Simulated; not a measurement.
# Hg4S4Cl4Co4, LDA: a self-consistent calculation at fixed positions

Program: an electronic-structure code (development build), plane waves with its own PAW datasets. The cell is a known structure type with other elements put in, at an estimated volume. It was generated, and needn't be a real material.

## Input

Lengths are in Å, energies in eV and positions fractional. Keys for the starting density, mixing and convergence are left out.

```yaml
crystal:
  lattice:
    - [9.71258984, 0.0, 0.0]
    - [0.0, 8.69918697, 0.0]
    - [0.0, 0.0, 4.03121105]
  atoms:
    - { symbol: Hg, position: [0.25, 0.7172, 0.5] }
    - { symbol: Hg, position: [0.75, 0.2828, 0.5] }
    - { symbol: S, position: [0.0072, 0.7238, 0.5] }
    - { symbol: S, position: [0.9928, 0.2762, 0.5] }
    - { symbol: S, position: [0.5072, 0.2762, 0.5] }
    - { symbol: S, position: [0.4928, 0.7238, 0.5] }
    - { symbol: Hg, position: [0.5, 0.5, 0.5] }
    - { symbol: Hg, position: [0.0, 0.5, 0.5] }
    - { symbol: Cl, position: [0.25, 0.0495, 0.0] }
    - { symbol: Cl, position: [0.75, 0.9505, 0.0] }
    - { symbol: Cl, position: [0.25, 0.4743, 0.0] }
    - { symbol: Cl, position: [0.75, 0.5257, 0.0] }
    - { symbol: Co, position: [0.0825, 0.3032, 0.0], spin: 3.0 }
    - { symbol: Co, position: [0.9175, 0.6968, 0.0], spin: 3.0 }
    - { symbol: Co, position: [0.5825, 0.6968, 0.0], spin: 3.0 }
    - { symbol: Co, position: [0.4175, 0.3032, 0.0], spin: 3.0 }
kpoints:
  mp_grid: { grid: [2, 2, 5], shift: [0.0, 0.0, 0.0] }
magnetization:
  spin_polarized: true
scf:
  occupations: { method: fermi_dirac, width: 0.0179 }
hamiltonian:
  pseudopotentials: { kind: paw }
  xc: lda
basis:
  ecutwfc: 420
```

## Result

- Free energy: -81986.9847 eV per cell, -5124.1865 eV per atom (its zero depends on the PAW datasets)
- Energy extrapolated to zero smearing: -81986.9805 eV per cell
- Valence electrons: 200
- k-points at the start of the run: 12
- Spin: collinear
- Total spin moment of the cell: about 8.0 μB

Electrons near each atom are the smooth valence density's integral over a sphere (radii in Å: Hg 1.40, S 1.32, Cl 1.28, Co 1.39). The spheres may overlap, only waves up to 11 Å⁻¹ are summed, and the values aren't ionic charges. The spin moments are the program's own, from other spheres that don't overlap.

| Atom | Electrons | Spin moment, μB |
|---|---|---|
| Hg 1 | 18.71 | -0.01 |
| Hg 2 | 18.71 | -0.01 |
| S 3 | 6.29 | 0.04 |
| S 4 | 6.29 | 0.04 |
| S 5 | 6.29 | 0.04 |
| S 6 | 6.29 | 0.04 |
| Hg 7 | 19.75 | 0.03 |
| Hg 8 | 19.75 | 0.03 |
| Cl 9 | 6.06 | 0.13 |
| Cl 10 | 6.06 | 0.13 |
| Cl 11 | 6.36 | 0.10 |
| Cl 12 | 6.36 | 0.10 |
| Co 13 | 16.78 | 1.70 |
| Co 14 | 16.78 | 1.70 |
| Co 15 | 16.78 | 1.70 |
| Co 16 | 16.78 | 1.70 |

Long-wave Fourier components of the smooth valence density, as its integral over the cell times exp(-iG·r), in electrons:

| h k l | d, Å | Re | Im |
|---|---|---|---|
| 0 1 0 | 8.699 | -70.1 | 0.00 |
| 1 1 0 | 6.480 | 0.56 | 0.00 |
| 1 -1 0 | 6.480 | -0.56 | 0.00 |
| 2 0 0 | 4.856 | 26.1 | 0.00 |
| 0 2 0 | 4.350 | -40.1 | 0.00 |
| 2 1 0 | 4.240 | -36.7 | 0.00 |
| 2 -1 0 | 4.240 | -36.7 | 0.00 |
| 0 0 1 | 4.031 | 0.27 | 0.00 |
| 1 2 0 | 3.970 | 2.40 | 0.00 |
| 1 -2 0 | 3.970 | -2.40 | 0.00 |
| 0 1 1 | 3.658 | 18.4 | 0.00 |
| 0 1 -1 | 3.658 | 18.4 | 0.00 |
| 1 1 1 | 3.423 | -56.2 | 0.00 |
| 1 1 -1 | 3.423 | -56.2 | 0.00 |

This state isn't known to be the ground state.
